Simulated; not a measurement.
# Tl2S4Al2, RPBE with spin-orbit coupling: a self-consistent calculation at fixed positions

Program: an electronic-structure code (development build), plane waves with its own PAW datasets. The cell is a known structure type with other elements put in, then strained and with its atoms displaced. It was generated, and needn't be a real material.

## Input

Lengths are in Å, energies in eV and positions fractional. Keys for the starting density, mixing and convergence are left out.

```yaml
crystal:
  lattice:
    - [-0.01358, -0.006932, 5.965172]
    - [3.772589, -3.820448, 2.978313]
    - [3.780816, 3.815095, -2.99577]
  atoms:
    - { symbol: Tl, position: [0.248853, 0.00921, 0.015813] }
    - { symbol: Tl, position: [0.760765, 0.000588, 0.010235] }
    - { symbol: S, position: [0.689889, 0.489328, 0.839498] }
    - { symbol: S, position: [0.156216, 0.18735, 0.508578] }
    - { symbol: S, position: [0.318762, 0.509229, 0.165272] }
    - { symbol: S, position: [0.826682, 0.828972, 0.513152] }
    - { symbol: Al, position: [0.741272, 0.487348, 0.492083] }
    - { symbol: Al, position: [0.236395, 0.484799, 0.485645] }
kpoints:
  mp_grid: { grid: [4, 4, 4], shift: [0.0, 0.5, 0.5] }
magnetization:
  noncollinear: true
  spin_orbit: true
scf:
  occupations: { method: fermi_dirac, width: 0.0111 }
hamiltonian:
  pseudopotentials: { kind: paw_fr }
  xc: rpbe
basis:
  ecutwfc: 420
```

## Result

- Free energy: -27698.2613 eV per cell, -3462.2827 eV per atom (its zero depends on the PAW datasets)
- Energy extrapolated to zero smearing: -27698.2613 eV per cell
- Valence electrons: 56
- k-points at the start of the run: 32
- Spin: spinor wavefunctions, with every site's spin moment under 0.01 μB

Electrons near each atom are the smooth valence density's integral over a sphere (radii in Å: Tl 1.40, S 1.32, Al 1.40). The spheres may overlap, only waves up to 11 Å⁻¹ are summed, and the values aren't ionic charges.

| Atom | Electrons |
|---|---|
| Tl 1 | 11.24 |
| Tl 2 | 11.24 |
| S 3 | 5.35 |
| S 4 | 5.52 |
| S 5 | 5.42 |
| S 6 | 5.37 |
| Al 7 | 2.46 |
| Al 8 | 2.37 |

Long-wave Fourier components of the smooth valence density, as its integral over the cell times exp(-iG·r), in electrons:

| h k l | d, Å | Re | Im |
|---|---|---|---|
| 0 1 0 | 5.371 | 11.9 | -1.15 |
| 0 0 1 | 5.364 | 12.7 | -1.33 |
| 1 1 -1 | 4.704 | 0.90 | 0.39 |
| 1 0 0 | 4.694 | 1.78 | 0.36 |
| 1 0 -1 | 4.692 | 1.81 | -0.56 |
| 1 1 0 | 4.671 | -0.81 | -0.14 |
| 0 1 -1 | 3.814 | 11.9 | 0.80 |
| 0 1 1 | 3.777 | 12.3 | -1.26 |
| 2 1 -1 | 2.983 | -3.93 | 0.45 |
| 1 1 -2 | 2.961 | -7.65 | -0.45 |
| 1 2 -1 | 2.958 | 7.66 | 0.01 |
| 1 -1 0 | 2.958 | 7.83 | 0.53 |
| 1 0 1 | 2.950 | -7.72 | 0.27 |
| 1 0 -2 | 2.949 | 8.61 | 0.61 |

This state isn't known to be the ground state.
